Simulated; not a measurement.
# TeSn2, a composed functional: a self-consistent calculation at fixed positions

Program: an electronic-structure code (development build), plane waves with its own PAW datasets. The cell is a known structure type with other elements put in, at an estimated volume. It was generated, and needn't be a real material.

## Input

Lengths are in Å, energies in eV and positions fractional. Keys for the starting density, mixing and convergence are left out.

```yaml
crystal:
  lattice:
    - [0.0, 3.491544, 3.491544]
    - [3.491544, 0.0, 3.491544]
    - [3.491544, 3.491544, 0.0]
  atoms:
    - { symbol: Te, position: [0.0, 0.0, 0.0] }
    - { symbol: Sn, position: [0.25, 0.25, 0.25] }
    - { symbol: Sn, position: [0.75, 0.75, 0.75] }
kpoints:
  mp_grid: { grid: [5, 5, 5], shift: [0.0, 0.0, 0.0] }
magnetization:
  spin_polarized: false
scf:
  occupations: { method: fermi_dirac }
  lower_state_search: "off"
hamiltonian:
  pseudopotentials: { kind: paw }
  xc:
    exchange: { pbe: { weight: 1.0, kappa: 0.895, mu: 0.1809 } }
    correlation: pbe
basis:
  ecutwfc: 420
```

## Result

- Free energy: -18930.1311 eV per cell, -6310.0437 eV per atom (its zero depends on the PAW datasets)
- Energy extrapolated to zero smearing: -18930.0989 eV per cell
- Valence electrons: 44
- k-points at the start of the run: 10
- Spin: not polarised

Electrons near each atom are the smooth valence density's integral over a sphere (radii in Å: Te 1.40, Sn 1.40). The spheres may overlap, only waves up to 11 Å⁻¹ are summed, and the values aren't ionic charges.

| Atom | Electrons |
|---|---|
| Te 1 | 14.13 |
| Sn 2 | 12.19 |
| Sn 3 | 12.19 |

Long-wave Fourier components of the smooth valence density, as its integral over the cell times exp(-iG·r), in electrons:

| h k l | d, Å | Re | Im |
|---|---|---|---|
| 0 1 0 | 4.032 | 11.5 | 0.00 |
| 1 0 0 | 4.032 | 11.5 | 0.00 |
| 0 0 1 | 4.032 | 11.5 | 0.00 |
| 1 1 1 | 4.032 | 11.5 | 0.00 |
| 1 1 0 | 3.491 | -7.73 | 0.00 |
| 0 1 1 | 3.491 | -7.73 | 0.00 |
| 1 0 1 | 3.491 | -7.73 | 0.00 |
| 1 -1 0 | 2.469 | 21.2 | 0.00 |
| 0 1 -1 | 2.469 | 21.2 | 0.00 |
| 1 0 -1 | 2.469 | 21.2 | 0.00 |
| 1 2 1 | 2.469 | 21.2 | 0.00 |
| 2 1 1 | 2.469 | 21.2 | 0.00 |
| 1 1 2 | 2.469 | 21.2 | 0.00 |
| 0 2 1 | 2.106 | 6.34 | 0.00 |

This state isn't known to be the ground state.
